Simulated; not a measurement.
# RbCoO2, LDA +U: a self-consistent calculation at fixed positions

Program: an electronic-structure code (development build), plane waves with its own PAW datasets. The cell is a slab in vacuum. It was generated, and needn't be a real material.

## Input

Lengths are in Å, energies in eV and positions fractional. Keys for the starting density, mixing and convergence are left out.

```yaml
crystal:
  lattice:
    - [6.226845, 0.0, 0.0]
    - [-1.010632, 3.398475, 0.0]
    - [0.0, 0.0, 14.444108]
  atoms:
    - { symbol: Rb, position: [0.94823, 0.050262, 0.017895] }
    - { symbol: Co, position: [0.437124, 0.714882, 0.12641] }
    - { symbol: O, position: [0.716172, 0.415648, 0.059304] }
    - { symbol: O, position: [0.191537, 0.134135, 0.180174] }
kpoints:
  mp_grid: { grid: [3, 5, 1], shift: [0.5, 0.5, 0.0] }
magnetization:
  spin_polarized: false
scf:
  occupations: { method: methfessel_paxton, width: 0.0108 }
  lower_state_search: "off"
hamiltonian:
  pseudopotentials: { kind: paw }
  xc: lda
  hubbard:
    projectors: all-electron-ortho-atomic
    sites: [{ species: Co, l: d, u_eff: 3.82 }]
basis:
  ecutwfc: 420
```

## Result

- Free energy: -9332.1755 eV per cell, -2333.0439 eV per atom (its zero depends on the PAW datasets)
- Energy extrapolated to zero smearing: -9332.1755 eV per cell
- Valence electrons: 38
- k-points at the start of the run: 8
- Spin: not polarised

Electrons near each atom are the smooth valence density's integral over a sphere (radii in Å: Rb 1.40, Co 1.39, O 0.95). The spheres may overlap, only waves up to 11 Å⁻¹ are summed, and the values aren't ionic charges.

| Atom | Electrons |
|---|---|
| Rb 1 | 7.59 |
| Co 2 | 15.63 |
| O 3 | 5.39 |
| O 4 | 5.23 |

Eigenvalues of the Hubbard occupation matrices (for one spin):

- Co 2 3d: 0.34 0.47 0.99 0.99 1.00

Long-wave Fourier components of the smooth valence density, as the integral over the cell of the density times exp(-iG·r), in electrons:

| h k l | d, Å | Re | Im |
|---|---|---|---|
| 0 0 1 | 14.444 | 28.3 | -20.6 |
| 0 0 2 | 7.222 | 7.74 | -26.0 |
| 1 0 0 | 5.968 | -6.63 | -3.31 |
| 1 0 1 | 5.516 | -10.3 | 8.84 |
| 1 0 -1 | 5.516 | 3.00 | -6.69 |
| 0 0 3 | 4.815 | -7.37 | -15.9 |
| 1 0 2 | 4.601 | -1.59 | 20.5 |
| 1 0 -2 | 4.601 | 9.23 | -2.18 |
| 1 0 3 | 3.747 | 14.2 | 20.5 |
| 1 0 -3 | 3.747 | 9.19 | 3.64 |
| 0 0 4 | 3.611 | -9.26 | -1.92 |
| 1 -1 0 | 3.399 | 4.56 | 9.49 |
| 0 1 0 | 3.398 | 0.64 | 5.27 |
| 1 -1 1 | 3.309 | 8.96 | 4.61 |

This state isn't known to be the ground state. Spin polarisation was switched off, and a magnetic state may lie much lower.
